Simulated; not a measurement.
# Y4Ge4O16, r2SCAN: a self-consistent calculation at fixed positions

Program: an electronic-structure code (development build), plane waves with its own PAW datasets. The cell is disordered. It was generated, and needn't be a real material.

## Input

Lengths are in Å, energies in eV and positions fractional. Keys for the starting density, mixing and convergence are left out.

```yaml
crystal:
  lattice:
    - [7.541522, -0.210017, 1.330451]
    - [-0.020002, 6.696492, -1.547836]
    - [0.841959, -1.030274, 6.667093]
  atoms:
    - { symbol: "Y", position: [0.659361, 0.568004, 0.237088] }
    - { symbol: "Y", position: [0.070274, 0.937016, 0.81065] }
    - { symbol: "Y", position: [0.763338, 0.541962, 0.693742] }
    - { symbol: "Y", position: [0.694132, 0.087759, 0.28196] }
    - { symbol: Ge, position: [0.479286, 0.904056, 0.6733] }
    - { symbol: Ge, position: [0.055338, 0.432906, 0.140899] }
    - { symbol: Ge, position: [0.233459, 0.147071, 0.483156] }
    - { symbol: Ge, position: [0.78626, 0.10186, 0.682635] }
    - { symbol: O, position: [0.517471, 0.231316, 0.710777] }
    - { symbol: O, position: [0.039507, 0.00511, 0.24512] }
    - { symbol: O, position: [0.641262, 0.935452, 0.892442] }
    - { symbol: O, position: [0.323627, 0.513192, 0.934399] }
    - { symbol: O, position: [0.217374, 0.774857, 0.093178] }
    - { symbol: O, position: [0.463554, 0.404245, 0.574922] }
    - { symbol: O, position: [0.922162, 0.350198, 0.880728] }
    - { symbol: O, position: [0.298758, 0.240254, 0.912979] }
    - { symbol: O, position: [0.016625, 0.659045, 0.003051] }
    - { symbol: O, position: [0.997821, 0.850564, 0.420183] }
    - { symbol: O, position: [0.271313, 0.038573, 0.089282] }
    - { symbol: O, position: [0.398935, 0.880228, 0.218531] }
    - { symbol: O, position: [0.315734, 0.638488, 0.743343] }
    - { symbol: O, position: [0.154232, 0.424822, 0.785482] }
    - { symbol: O, position: [0.066715, 0.333583, 0.404358] }
    - { symbol: O, position: [0.325241, 0.62431, 0.221216] }
kpoints:
  mp_grid: { grid: [3, 3, 3], shift: [0.0, 0.0, 0.5] }
magnetization:
  spin_polarized: false
scf:
  occupations: { method: fermi_dirac, width: 0.027 }
  lower_state_search: "off"
hamiltonian:
  pseudopotentials: { kind: paw }
  xc: r2scan
basis:
  ecutwfc: 500
```

## Result

- Free energy: -41698.9210 eV per cell, -1737.4550 eV per atom (its zero depends on the PAW datasets)
- Energy extrapolated to zero smearing: -41698.9058 eV per cell
- Valence electrons: 196
- k-points at the start of the run: 14
- Spin: not polarised

Electrons near each atom are the smooth valence density's integral over a sphere (radii in Å: Y 1.40, Ge 1.40, O 0.95). The spheres may overlap, only waves up to 11 Å⁻¹ are summed, and the values aren't ionic charges.

| Atom | Electrons |
|---|---|
| Y 1 | 8.73 |
| Y 2 | 8.70 |
| Y 3 | 8.66 |
| Y 4 | 8.73 |
| Ge 5 | 12.84 |
| Ge 6 | 12.80 |
| Ge 7 | 12.63 |
| Ge 8 | 12.95 |
| O 9 | 5.53 |
| O 10 | 5.42 |
| O 11 | 5.56 |
| O 12 | 5.41 |
| O 13 | 5.35 |
| O 14 | 5.45 |
| O 15 | 5.57 |
| O 16 | 5.46 |
| O 17 | 5.49 |
| O 18 | 5.45 |
| O 19 | 5.40 |
| O 20 | 5.46 |
| O 21 | 5.43 |
| O 22 | 5.48 |
| O 23 | 5.53 |
| O 24 | 5.41 |

Long-wave Fourier components of the smooth valence density, as its integral over the cell times exp(-iG·r), in electrons:

| h k l | d, Å | Re | Im |
|---|---|---|---|
| 1 0 0 | 7.309 | 6.77 | -22.5 |
| 0 1 0 | 6.382 | 9.24 | -9.16 |
| 0 0 1 | 6.043 | 4.07 | 13.2 |
| 1 0 1 | 5.516 | 2.33 | -27.1 |
| 0 1 -1 | 5.508 | -25.7 | 8.41 |
| 1 -1 1 | 4.974 | -22.7 | 3.57 |
| 1 1 0 | 4.920 | -7.58 | -4.51 |
| 1 -1 0 | 4.702 | -12.1 | 13.3 |
| 1 0 -1 | 4.105 | 21.8 | 3.05 |
| 1 1 -1 | 3.985 | 8.78 | 5.86 |
| 0 1 1 | 3.756 | -7.45 | 18.4 |
| 1 1 1 | 3.666 | -16.1 | 4.71 |
| 2 0 0 | 3.655 | -5.42 | -7.95 |
| 2 0 1 | 3.632 | -17.1 | -3.99 |

This state isn't known to be the ground state.
